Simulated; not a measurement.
# Mo4S8Ga, r2SCAN: a self-consistent calculation at fixed positions

Program: an electronic-structure code (development build), plane waves with its own PAW datasets. The cell matches entry 1008242 of the Crystallography Open Database, at 1.050 times its volume per atom.

## Input

Lengths are in Å, energies in eV and positions fractional. Keys for the starting density, mixing and convergence are left out.

```yaml
crystal:
  lattice:
    - [0.0, 4.949743, 4.949743]
    - [4.949743, 0.0, 4.949743]
    - [4.949743, 4.949743, 0.0]
  atoms:
    - { symbol: Mo, position: [0.3974, 0.3974, 0.3974] }
    - { symbol: Mo, position: [0.8078, 0.3974, 0.3974] }
    - { symbol: Mo, position: [0.3974, 0.3974, 0.8078] }
    - { symbol: Mo, position: [0.3974, 0.8078, 0.3974] }
    - { symbol: S, position: [0.6343, 0.6343, 0.6343] }
    - { symbol: S, position: [0.0971, 0.6343, 0.6343] }
    - { symbol: S, position: [0.6343, 0.6343, 0.0971] }
    - { symbol: S, position: [0.6343, 0.0971, 0.6343] }
    - { symbol: S, position: [0.135, 0.135, 0.135] }
    - { symbol: S, position: [0.595, 0.135, 0.135] }
    - { symbol: S, position: [0.135, 0.135, 0.595] }
    - { symbol: S, position: [0.135, 0.595, 0.135] }
    - { symbol: Ga, position: [0.0, 0.0, 0.0] }
kpoints:
  mp_grid: { grid: [3, 3, 3], shift: [0.0, 0.0, 0.0] }
magnetization:
  spin_polarized: false
scf:
  occupations: { method: fermi_dirac }
  lower_state_search: "off"
hamiltonian:
  pseudopotentials: { kind: paw }
  xc: r2scan
basis:
  ecutwfc: 500
```

## Result

- Free energy: -30919.0446 eV per cell, -2378.3880 eV per atom (its zero depends on the PAW datasets)
- Energy extrapolated to zero smearing: -30918.9260 eV per cell
- Valence electrons: 117
- k-points at the start of the run: 4
- Spin: not polarised

Electrons near each atom are the smooth valence density's integral over a sphere (radii in Å: Mo 1.40, S 1.32, Ga 1.40). The spheres may overlap, only waves up to 11 Å⁻¹ are summed, and the values aren't ionic charges.

| Atom | Electrons |
|---|---|
| Mo 1 | 12.74 |
| Mo 2 | 12.74 |
| Mo 3 | 12.74 |
| Mo 4 | 12.74 |
| S 5 | 5.51 |
| S 6 | 5.51 |
| S 7 | 5.51 |
| S 8 | 5.51 |
| S 9 | 5.42 |
| S 10 | 5.42 |
| S 11 | 5.42 |
| S 12 | 5.42 |
| Ga 13 | 12.25 |

Long-wave Fourier components of the smooth valence density, as its integral over the cell times exp(-iG·r), in electrons:

| h k l | d, Å | Re | Im |
|---|---|---|---|
| 0 0 1 | 5.715 | -12.4 | -10.1 |
| 0 1 0 | 5.715 | -12.4 | -10.1 |
| 1 0 0 | 5.715 | -12.4 | -10.1 |
| 1 1 1 | 5.715 | -12.4 | 10.1 |
| 0 1 1 | 4.950 | 19.0 | 0.00 |
| 1 0 1 | 4.950 | 19.0 | 0.00 |
| 1 1 0 | 4.950 | 19.0 | 0.00 |
| 1 2 1 | 3.500 | 12.8 | 0.00 |
| 2 1 1 | 3.500 | 12.8 | 0.00 |
| 0 1 -1 | 3.500 | 12.8 | 0.00 |
| 1 0 -1 | 3.500 | 12.8 | 0.00 |
| 1 1 2 | 3.500 | 12.8 | 0.00 |
| 1 -1 0 | 3.500 | 12.8 | 0.00 |
| 0 1 2 | 2.985 | 15.8 | -10.3 |

This state isn't known to be the ground state.
